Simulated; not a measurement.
# Ti2Gd2Si2, r2SCAN: a self-consistent calculation at fixed positions

Program: an electronic-structure code (development build), plane waves with its own PAW datasets. The cell is strained, with displaced atoms. It was generated, and needn't be a real material.

## Input

Lengths are in Å, energies in eV and positions fractional. Keys for the starting density, mixing and convergence are left out.

```yaml
crystal:
  lattice:
    - [3.976373, 0.027573, -0.011706]
    - [0.027573, 4.04767, -0.051524]
    - [-0.022105, -0.097292, 7.550959]
  atoms:
    - { symbol: Ti, position: [0.719851, 0.283467, 0.996529] }
    - { symbol: Ti, position: [0.240094, 0.72654, 0.000734] }
    - { symbol: Gd, position: [0.272678, 0.251277, 0.65478] }
    - { symbol: Gd, position: [0.732986, 0.738115, 0.394677] }
    - { symbol: Si, position: [0.262054, 0.289957, 0.237089] }
    - { symbol: Si, position: [0.710192, 0.741013, 0.753069] }
kpoints:
  mp_grid: { grid: [5, 5, 3], shift: [0.0, 0.5, 0.0] }
magnetization:
  spin_polarized: true
scf:
  occupations: { method: fermi_dirac }
hamiltonian:
  pseudopotentials: { kind: paw }
  xc: r2scan
basis:
  ecutwfc: 500
```

## Result

- Free energy: -24982.5835 eV per cell, -4163.7639 eV per atom (its zero depends on the PAW datasets)
- Energy extrapolated to zero smearing: -24982.5274 eV per cell
- Valence electrons: 68
- k-points at the start of the run: 38
- Spin: collinear
- Total spin moment of the cell: about 13.7 μB

Electrons near each atom are the smooth valence density's integral over a sphere (radii in Å: Ti 1.40, Gd 1.40, Si 1.40). The spheres may overlap, only waves up to 11 Å⁻¹ are summed, and the values aren't ionic charges. The spin moments are the program's own, from other spheres that don't overlap.

| Atom | Electrons | Spin moment, μB |
|---|---|---|
| Ti 1 | 10.93 | -0.67 |
| Ti 2 | 10.92 | -0.66 |
| Gd 3 | 15.86 | 7.18 |
| Gd 4 | 15.79 | 7.18 |
| Si 5 | 3.47 | -0.03 |
| Si 6 | 3.64 | -0.04 |

Long-wave Fourier components of the smooth valence density, as its integral over the cell times exp(-iG·r), in electrons:

| h k l | d, Å | Re | Im |
|---|---|---|---|
| 0 0 1 | 7.549 | 0.34 | 3.64 |
| 0 1 0 | 4.046 | -4.98 | 0.12 |
| 1 0 0 | 3.976 | -5.04 | -0.15 |
| 0 0 2 | 3.775 | 11.8 | 0.50 |
| 0 1 -1 | 3.605 | -16.4 | -3.49 |
| 0 1 1 | 3.529 | 11.7 | -1.90 |
| 1 0 -1 | 3.526 | -12.6 | -1.97 |
| 1 0 1 | 3.510 | 14.3 | -3.87 |
| 1 1 0 | 2.856 | -7.72 | 1.02 |
| 1 -1 0 | 2.817 | 8.20 | -2.71 |
| 0 1 -2 | 2.796 | 15.8 | 6.61 |
| 1 0 -2 | 2.745 | 18.1 | 5.41 |
| 1 0 2 | 2.730 | -18.7 | 5.85 |
| 0 1 2 | 2.726 | -20.0 | 5.16 |

This state isn't known to be the ground state.
